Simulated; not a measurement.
# Te7Nb4Ni4, a composed functional: a self-consistent calculation at fixed positions

Program: an electronic-structure code (development build), plane waves with its own PAW datasets. The cell is a crystal's, with a point defect. It was generated, and needn't be a real material.

## Input

Lengths are in Å, energies in eV and positions fractional. Keys for the starting density, mixing and convergence are left out.

```yaml
crystal:
  lattice:
    - [8.487265, -0.012983, 0.098896]
    - [-0.010019, 6.229461, -0.071758]
    - [-3.684363, -0.073602, 6.756594]
  atoms:
    - { symbol: Te, position: [0.178177, 0.699424, 0.113555] }
    - { symbol: Te, position: [0.807161, 0.233263, 0.40486] }
    - { symbol: Te, position: [0.816137, 0.216453, 0.884726] }
    - { symbol: Te, position: [0.18167, 0.792964, 0.568974] }
    - { symbol: Te, position: [0.270963, 0.251461, 0.838866] }
    - { symbol: Te, position: [0.263296, 0.226403, 0.375068] }
    - { symbol: Te, position: [0.746058, 0.800561, 0.108736] }
    - { symbol: Nb, position: [0.507026, 0.483917, 0.213348] }
    - { symbol: Nb, position: [0.530374, 0.977757, 0.298707] }
    - { symbol: Nb, position: [0.509249, 0.47859, 0.815684] }
    - { symbol: Nb, position: [0.476792, 0.011179, 0.684955] }
    - { symbol: Ni, position: [0.36443, 0.627136, 0.440465] }
    - { symbol: Ni, position: [0.619583, 0.129128, 0.063533] }
    - { symbol: Ni, position: [0.603551, 0.363998, 0.546324] }
    - { symbol: Ni, position: [0.390051, 0.845749, 0.966249] }
kpoints:
  mp_grid: { grid: [3, 3, 3], shift: [0.5, 0.0, 0.5] }
magnetization:
  spin_polarized: false
scf:
  occupations: { method: fermi_dirac, width: 0.1051 }
  lower_state_search: "off"
hamiltonian:
  pseudopotentials: { kind: paw }
  xc:
    exchange: { pbe: { weight: 1.0, kappa: 0.733, mu: 0.2134 } }
    correlation: pbe
basis:
  ecutwfc: 420
```

## Result

- Free energy: -90346.1950 eV per cell, -6023.0797 eV per atom (its zero depends on the PAW datasets)
- Energy extrapolated to zero smearing: -90346.0284 eV per cell
- Valence electrons: 236
- k-points at the start of the run: 14
- Spin: not polarised

Electrons near each atom are the smooth valence density's integral over a sphere (radii in Å: Te 1.40, Nb 1.40, Ni 1.38). The spheres may overlap, only waves up to 11 Å⁻¹ are summed, and the values aren't ionic charges.

| Atom | Electrons |
|---|---|
| Te 1 | 14.19 |
| Te 2 | 14.33 |
| Te 3 | 14.14 |
| Te 4 | 14.23 |
| Te 5 | 14.23 |
| Te 6 | 14.21 |
| Te 7 | 14.23 |
| Nb 8 | 11.31 |
| Nb 9 | 11.37 |
| Nb 10 | 11.36 |
| Nb 11 | 11.45 |
| Ni 12 | 18.10 |
| Ni 13 | 18.35 |
| Ni 14 | 17.93 |
| Ni 15 | 17.86 |

Long-wave Fourier components of the smooth valence density, as the integral over the cell of the density times exp(-iG·r), in electrons:

| h k l | d, Å | Re | Im |
|---|---|---|---|
| 1 0 0 | 7.498 | -76.6 | -13.7 |
| 1 0 -1 | 6.894 | -10.5 | 14.7 |
| 0 0 1 | 6.798 | 4.59 | -14.2 |
| 0 1 0 | 6.228 | 8.21 | -15.9 |
| 1 -1 0 | 4.824 | -38.2 | 4.12 |
| 1 1 0 | 4.759 | 41.8 | 14.8 |
| 1 1 -1 | 4.647 | -42.6 | 0.40 |
| 0 1 -1 | 4.646 | 7.39 | 12.5 |
| 1 -1 -1 | 4.597 | -25.6 | 12.6 |
| 0 1 1 | 4.540 | 38.4 | 12.5 |
| 2 0 -1 | 4.225 | 7.51 | -7.93 |
| 1 0 1 | 4.159 | 6.63 | 16.1 |
| 1 0 -2 | 3.847 | -19.5 | 1.11 |
| 2 0 0 | 3.749 | -24.4 | 0.45 |

This state isn't known to be the ground state. Spin polarisation was switched off, and a magnetic state may lie much lower.
